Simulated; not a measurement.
# Hf2O2, r2SCAN: a self-consistent calculation at fixed positions

Program: an electronic-structure code (development build), plane waves with its own PAW datasets. The cell is a known structure type with other elements put in, at an estimated volume. It was generated, and needn't be a real material.

## Input

Lengths are in Å, energies in eV and positions fractional. Keys for the starting density, mixing and convergence are left out.

```yaml
crystal:
  lattice:
    - [3.458775, 0.0, 0.0]
    - [-1.729387, 2.995388, 0.0]
    - [0.0, 0.0, 5.536692]
  atoms:
    - { symbol: Hf, position: [0.3333, 0.6667, 0.0] }
    - { symbol: Hf, position: [0.6666, 0.3333, 0.5] }
    - { symbol: O, position: [0.3333, 0.6667, 0.3821] }
    - { symbol: O, position: [0.6666, 0.3333, 0.8821] }
kpoints:
  mp_grid: { grid: [6, 6, 3], shift: [0.0, 0.0, 0.0] }
magnetization:
  spin_polarized: false
scf:
  occupations: { method: fermi_dirac }
  lower_state_search: "off"
hamiltonian:
  pseudopotentials: { kind: paw }
  xc: r2scan
basis:
  ecutwfc: 500
```

## Result

- Free energy: -32606.4005 eV per cell, -8151.6001 eV per atom (its zero depends on the PAW datasets)
- Energy extrapolated to zero smearing: -32606.3648 eV per cell
- Valence electrons: 64
- k-points at the start of the run: 26
- Spin: not polarised

Electrons near each atom are the smooth valence density's integral over a sphere (radii in Å: Hf 1.40, O 0.95). The spheres may overlap, only waves up to 11 Å⁻¹ are summed, and the values aren't ionic charges.

| Atom | Electrons |
|---|---|
| Hf 1 | 24.22 |
| Hf 2 | 24.22 |
| O 3 | 5.87 |
| O 4 | 5.87 |

Long-wave Fourier components of the smooth valence density, as its integral over the cell times exp(-iG·r), in electrons:

| h k l | d, Å | Re | Im |
|---|---|---|---|
| 0 1 0 | 2.995 | -21.6 | 0.00 |
| 1 0 0 | 2.995 | -21.6 | -0.01 |
| 1 -1 0 | 2.995 | -21.6 | -0.01 |
| 0 0 2 | 2.768 | 33.7 | 8.27 |
| 0 1 1 | 2.635 | 4.79 | 22.2 |
| 0 1 -1 | 2.635 | -4.79 | 22.2 |
| 1 0 1 | 2.635 | -4.78 | -22.2 |
| 1 0 -1 | 2.635 | 4.80 | -22.2 |
| 1 -1 1 | 2.635 | 4.78 | 22.2 |
| 1 -1 -1 | 2.635 | -4.80 | 22.2 |
| 0 1 2 | 2.033 | -12.7 | -3.25 |
| 0 1 -2 | 2.033 | -12.7 | 3.25 |
| 1 0 2 | 2.033 | -12.7 | -3.26 |
| 1 0 -2 | 2.033 | -12.7 | 3.25 |

This state isn't known to be the ground state.
